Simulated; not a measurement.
# F8Ba2Cu2, r2SCAN: a self-consistent calculation at fixed positions

Program: an electronic-structure code (development build), plane waves with its own PAW datasets. The cell matches entry 1534092 of the Crystallography Open Database, at 0.972 times its volume per atom.

## Input

Lengths are in Å, energies in eV and positions fractional. Keys for the starting density, mixing and convergence are left out.

```yaml
crystal:
  lattice:
    - [4.433489, 0.0, 0.0]
    - [2.216745, -6.919651, 0.0]
    - [0.0, 0.0, -5.498279]
  atoms:
    - { symbol: F, position: [0.9321, 0.1358, 0.965] }
    - { symbol: F, position: [0.0679, 0.8642, 0.465] }
    - { symbol: F, position: [0.4812, 0.0376, 0.6635] }
    - { symbol: F, position: [0.5188, 0.9624, 0.1635] }
    - { symbol: F, position: [0.302, 0.396, 0.7573] }
    - { symbol: F, position: [0.698, 0.604, 0.2573] }
    - { symbol: F, position: [0.3291, 0.3418, 0.245] }
    - { symbol: F, position: [0.6709, 0.6582, 0.745] }
    - { symbol: Ba, position: [0.137, 0.726, 0.0] }
    - { symbol: Ba, position: [0.863, 0.274, 0.5] }
    - { symbol: Cu, position: [0.4074, 0.1852, 0.9761] }
    - { symbol: Cu, position: [0.5926, 0.8148, 0.4761] }
kpoints:
  mp_grid: { grid: [4, 3, 4], shift: [0.5, 0.5, 0.0] }
magnetization:
  spin_polarized: false
scf:
  occupations: { method: fermi_dirac }
  lower_state_search: "off"
hamiltonian:
  pseudopotentials: { kind: paw }
  xc: r2scan
basis:
  ecutwfc: 500
```

## Result

- Free energy: -31681.7870 eV per cell, -2640.1489 eV per atom (its zero depends on the PAW datasets)
- Energy extrapolated to zero smearing: -31681.7200 eV per cell
- Valence electrons: 114
- k-points at the start of the run: 18
- Spin: not polarised

Electrons near each atom are the smooth valence density's integral over a sphere (radii in Å: F 0.96, Ba 1.40, Cu 1.40). The spheres may overlap, only waves up to 11 Å⁻¹ are summed, and the values aren't ionic charges.

| Atom | Electrons |
|---|---|
| F 1 | 6.72 |
| F 2 | 6.72 |
| F 3 | 6.76 |
| F 4 | 6.76 |
| F 5 | 6.75 |
| F 6 | 6.75 |
| F 7 | 6.77 |
| F 8 | 6.77 |
| Ba 9 | 7.32 |
| Ba 10 | 7.32 |
| Cu 11 | 19.24 |
| Cu 12 | 19.24 |

Long-wave Fourier components of the smooth valence density, as its integral over the cell times exp(-iG·r), in electrons:

| h k l | d, Å | Re | Im |
|---|---|---|---|
| 0 1 0 | 6.920 | 15.6 | 0.00 |
| 0 1 1 | 4.305 | 6.17 | -26.9 |
| 0 1 -1 | 4.305 | -6.17 | -26.9 |
| 1 0 0 | 4.222 | -30.8 | 0.00 |
| 1 1 0 | 4.222 | -30.8 | 0.00 |
| 0 2 0 | 3.460 | -22.1 | 0.00 |
| 1 0 1 | 3.349 | 3.37 | -18.0 |
| 1 0 -1 | 3.349 | -3.37 | -18.0 |
| 1 1 1 | 3.349 | -3.37 | 18.0 |
| 1 1 -1 | 3.349 | 3.37 | 18.0 |
| 1 -1 0 | 3.197 | 12.2 | 0.00 |
| 1 2 0 | 3.197 | 12.2 | 0.00 |
| 0 2 1 | 2.928 | 9.19 | -29.7 |
| 0 2 -1 | 2.928 | -9.19 | -29.7 |

This state isn't known to be the ground state.
